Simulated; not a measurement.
# Mg2Cr4O8, PBE: a self-consistent calculation at fixed positions

Program: an electronic-structure code (development build), plane waves with its own PAW datasets. The cell is strained, with displaced atoms. It was generated, and needn't be a real material.

## Input

Lengths are in Å, energies in eV and positions fractional. Keys for the starting density, mixing and convergence are left out.

```yaml
crystal:
  lattice:
    - [0.004137, 4.24917, 4.264195]
    - [4.241369, 0.014646, 4.253686]
    - [4.2465, 4.243793, 0.009514]
  atoms:
    - { symbol: Mg, position: [0.134086, 0.124727, 0.136875] }
    - { symbol: Mg, position: [0.891061, 0.850792, 0.879608] }
    - { symbol: Cr, position: [0.515246, 0.504795, 0.488292], spin: 3.0 }
    - { symbol: Cr, position: [0.020032, 0.464742, 0.505001], spin: -3.0 }
    - { symbol: Cr, position: [0.490558, 0.482225, 0.015127], spin: 3.0 }
    - { symbol: Cr, position: [0.523033, 0.976476, 0.500534], spin: -3.0 }
    - { symbol: O, position: [0.279292, 0.228327, 0.254143] }
    - { symbol: O, position: [0.295119, 0.749402, 0.696241] }
    - { symbol: O, position: [0.271539, 0.248944, 0.753205] }
    - { symbol: O, position: [0.729216, 0.285947, 0.743629] }
    - { symbol: O, position: [0.73062, 0.260295, 0.231475] }
    - { symbol: O, position: [0.746911, 0.739756, 0.737105] }
    - { symbol: O, position: [0.255789, 0.689495, 0.277364] }
    - { symbol: O, position: [0.74896, 0.732196, 0.279517] }
kpoints:
  mp_grid: { grid: [4, 4, 4], shift: [0.5, 0.0, 0.0] }
magnetization:
  spin_polarized: true
scf:
  occupations: { method: fermi_dirac }
hamiltonian:
  pseudopotentials: { kind: paw }
  xc: pbe
basis:
  ecutwfc: 420
```

## Result

- Free energy: -21907.9352 eV per cell, -1564.8525 eV per atom (its zero depends on the PAW datasets)
- Energy extrapolated to zero smearing: -21907.9347 eV per cell
- Valence electrons: 124
- k-points at the start of the run: 32
- Spin: collinear
- Total spin moment of the cell: about 0.0 μB

Electrons near each atom are the smooth valence density's integral over a sphere (radii in Å: Mg 1.40, Cr 1.40, O 0.95). The spheres may overlap, only waves up to 11 Å⁻¹ are summed, and the values aren't ionic charges. The spin moments are the program's own, from other spheres that don't overlap.

| Atom | Electrons | Spin moment, μB |
|---|---|---|
| Mg 1 | 10.08 | 0.00 |
| Mg 2 | 9.60 | 0.00 |
| Cr 3 | 13.95 | 2.29 |
| Cr 4 | 13.66 | -2.34 |
| Cr 5 | 13.86 | 2.31 |
| Cr 6 | 13.87 | -2.31 |
| O 7 | 5.78 | 0.01 |
| O 8 | 5.76 | -0.01 |
| O 9 | 5.68 | 0.00 |
| O 10 | 5.73 | 0.00 |
| O 11 | 5.72 | 0.01 |
| O 12 | 5.70 | -0.01 |
| O 13 | 5.74 | 0.00 |
| O 14 | 5.75 | 0.01 |

Long-wave Fourier components of the smooth valence density, as its integral over the cell times exp(-iG·r), in electrons:

| h k l | d, Å | Re | Im |
|---|---|---|---|
| 1 1 1 | 4.913 | 13.2 | 3.09 |
| 1 0 0 | 4.906 | -16.1 | -0.06 |
| 0 0 1 | 4.898 | -15.5 | -2.22 |
| 0 1 0 | 4.890 | -15.9 | -1.24 |
| 1 1 0 | 4.254 | -1.53 | -0.62 |
| 0 1 1 | 4.242 | -1.46 | -3.02 |
| 1 0 1 | 4.239 | 0.03 | 0.79 |
| 2 1 1 | 3.010 | -14.2 | 0.57 |
| 1 0 -1 | 3.004 | 14.9 | -1.52 |
| 1 2 1 | 3.003 | -14.5 | -1.97 |
| 1 1 2 | 3.002 | -13.8 | -3.05 |
| 0 1 -1 | 2.996 | 14.6 | -4.48 |
| 1 -1 0 | 2.995 | 15.5 | 0.51 |
| 2 2 1 | 2.567 | -20.6 | 2.85 |

A later search on this cell and these settings reached a state 2.2 meV per atom lower, so the state above isn't the ground state.
